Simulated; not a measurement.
# Cl6Sc2, a composed functional: a self-consistent calculation at fixed positions

Program: an electronic-structure code (development build), plane waves with its own PAW datasets. The cell is a crystal's, with a point defect. It was generated, and needn't be a real material.

## Input

Lengths are in Å, energies in eV and positions fractional. Keys for the starting density, mixing and convergence are left out.

```yaml
crystal:
  lattice:
    - [6.467385, 0.023328, 0.107757]
    - [-3.21349, 5.50454, -0.134861]
    - [0.086727, -3.764415, 6.044571]
  atoms:
    - { symbol: Cl, position: [0.330967, 0.658548, 0.992607] }
    - { symbol: Sc, position: [0.691907, 0.33233, 0.015375] }
    - { symbol: Cl, position: [0.686656, 0.142621, 0.292887] }
    - { symbol: Cl, position: [0.056581, 0.763754, 0.207594] }
    - { symbol: Cl, position: [0.416917, 0.479769, 0.218882] }
    - { symbol: Sc, position: [0.241916, 0.803666, 0.75527] }
    - { symbol: Cl, position: [0.944527, 0.225166, 0.782199] }
    - { symbol: Cl, position: [0.549742, 0.499691, 0.804899] }
kpoints:
  mp_grid: { grid: [4, 4, 3], shift: [0.0, 0.0, 0.5] }
magnetization:
  spin_polarized: false
scf:
  occupations: { method: fermi_dirac }
  lower_state_search: "off"
hamiltonian:
  pseudopotentials: { kind: paw }
  xc:
    exchange: { pbe: { weight: 1.0, kappa: 1.253, mu: 0.2787 } }
    correlation: lyp
basis:
  ecutwfc: 420
```

## Result

- Free energy: -10900.4264 eV per cell, -1362.5533 eV per atom (its zero depends on the PAW datasets)
- Energy extrapolated to zero smearing: -10900.3091 eV per cell
- Valence electrons: 64
- k-points at the start of the run: 26
- Spin: not polarised

Electrons near each atom are the smooth valence density's integral over a sphere (radii in Å: Cl 1.28, Sc 1.40). The spheres may overlap, only waves up to 11 Å⁻¹ are summed, and the values aren't ionic charges.

| Atom | Electrons |
|---|---|
| Cl 1 | 6.41 |
| Sc 2 | 9.74 |
| Cl 3 | 6.19 |
| Cl 4 | 6.31 |
| Cl 5 | 6.24 |
| Sc 6 | 9.35 |
| Cl 7 | 6.29 |
| Cl 8 | 6.27 |

Long-wave Fourier components of the smooth valence density, as the integral over the cell of the density times exp(-iG·r), in electrons:

| h k l | d, Å | Re | Im |
|---|---|---|---|
| 0 0 1 | 5.986 | 19.5 | 2.31 |
| 1 0 0 | 5.365 | -7.39 | -0.96 |
| 0 1 -1 | 5.315 | -7.66 | -1.48 |
| 1 -1 0 | 5.245 | -13.5 | -3.00 |
| 1 -1 1 | 4.821 | -7.58 | -4.88 |
| 1 0 -1 | 4.720 | -11.4 | -0.97 |
| 0 1 0 | 4.639 | -10.1 | -0.16 |
| 0 1 -2 | 3.533 | -7.33 | -6.63 |
| 1 0 1 | 3.526 | 1.10 | 3.31 |
| 1 -1 -1 | 3.420 | -1.89 | -0.23 |
| 2 -1 0 | 3.232 | -2.01 | -0.45 |
| 1 1 -1 | 3.207 | -2.47 | -6.15 |
| 1 -2 1 | 3.185 | -1.38 | -1.88 |
| 1 -1 2 | 3.078 | -4.57 | -1.64 |

This state isn't known to be the ground state.
